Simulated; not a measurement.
# Cl8Li6Ir, a composed functional: a self-consistent calculation at fixed positions

Program: an electronic-structure code (development build), plane waves with its own PAW datasets. The cell is a known structure type with other elements put in, then strained and with its atoms displaced. It was generated, and needn't be a real material.

## Input

Lengths are in Å, energies in eV and positions fractional. Keys for the starting density, mixing and convergence are left out.

```yaml
crystal:
  lattice:
    - [0.021786, 5.159195, 5.163622]
    - [5.25301, -0.02514, 5.210547]
    - [5.208294, 5.161404, 0.019576]
  atoms:
    - { symbol: Cl, position: [0.739313, 0.260941, 0.233839] }
    - { symbol: Cl, position: [0.26974, 0.765056, 0.229249] }
    - { symbol: Cl, position: [0.269763, 0.736482, 0.757628] }
    - { symbol: Cl, position: [0.759558, 0.244927, 0.745024] }
    - { symbol: Cl, position: [0.245152, 0.268424, 0.740899] }
    - { symbol: Cl, position: [0.743883, 0.757832, 0.250474] }
    - { symbol: Cl, position: [0.253404, 0.257541, 0.232122] }
    - { symbol: Cl, position: [0.754294, 0.763835, 0.749952] }
    - { symbol: Li, position: [0.500588, 0.005154, 0.983009] }
    - { symbol: Li, position: [0.518583, 0.01109, 0.483079] }
    - { symbol: Li, position: [0.02014, 0.499954, 0.492047] }
    - { symbol: Li, position: [0.999061, 0.500196, 0.008977] }
    - { symbol: Li, position: [0.476519, 0.501117, 0.017268] }
    - { symbol: Li, position: [0.99273, 0.983844, 0.518254] }
    - { symbol: Ir, position: [0.002088, 0.994501, 0.999487] }
kpoints:
  mp_grid: { grid: [3, 3, 3], shift: [0.0, 0.0, 0.5] }
magnetization:
  spin_polarized: false
scf:
  occupations: { method: fermi_dirac }
  lower_state_search: "off"
hamiltonian:
  pseudopotentials: { kind: paw }
  xc: { exchange: rpw86, correlation: pbe }
basis:
  ecutwfc: 420
```

## Result

- Free energy: -22030.8100 eV per cell, -1468.7207 eV per atom (its zero depends on the PAW datasets)
- Energy extrapolated to zero smearing: -22030.7298 eV per cell
- Valence electrons: 91
- k-points at the start of the run: 14
- Spin: not polarised

Electrons near each atom are the smooth valence density's integral over a sphere (radii in Å: Cl 1.28, Li 1.40, Ir 1.40). The spheres may overlap, only waves up to 11 Å⁻¹ are summed, and the values aren't ionic charges.

| Atom | Electrons |
|---|---|
| Cl 1 | 6.23 |
| Cl 2 | 6.24 |
| Cl 3 | 6.22 |
| Cl 4 | 6.22 |
| Cl 5 | 6.22 |
| Cl 6 | 6.23 |
| Cl 7 | 6.27 |
| Cl 8 | 6.27 |
| Li 9 | 2.68 |
| Li 10 | 2.60 |
| Li 11 | 2.55 |
| Li 12 | 2.62 |
| Li 13 | 2.73 |
| Li 14 | 2.59 |
| Ir 15 | 15.56 |

Long-wave Fourier components of the smooth valence density, as its integral over the cell times exp(-iG·r), in electrons:

| h k l | d, Å | Re | Im |
|---|---|---|---|
| 0 1 0 | 6.038 | 14.3 | 0.49 |
| 1 1 1 | 5.999 | 14.1 | 0.01 |
| 0 0 1 | 5.969 | 16.4 | -0.07 |
| 1 0 0 | 5.965 | 13.1 | -0.37 |
| 0 1 1 | 5.219 | 9.26 | 0.85 |
| 1 1 0 | 5.177 | 9.16 | 1.76 |
| 1 0 1 | 5.173 | 9.10 | 0.15 |
| 1 2 1 | 3.699 | 7.64 | -0.77 |
| 1 -1 0 | 3.682 | 7.84 | 2.25 |
| 0 1 -1 | 3.669 | 7.81 | 0.28 |
| 1 1 2 | 3.666 | 7.82 | -0.54 |
| 1 0 -1 | 3.652 | 7.58 | -2.64 |
| 2 1 1 | 3.650 | 7.64 | 0.17 |
| 0 2 1 | 3.159 | 10.6 | 0.42 |

This state isn't known to be the ground state.
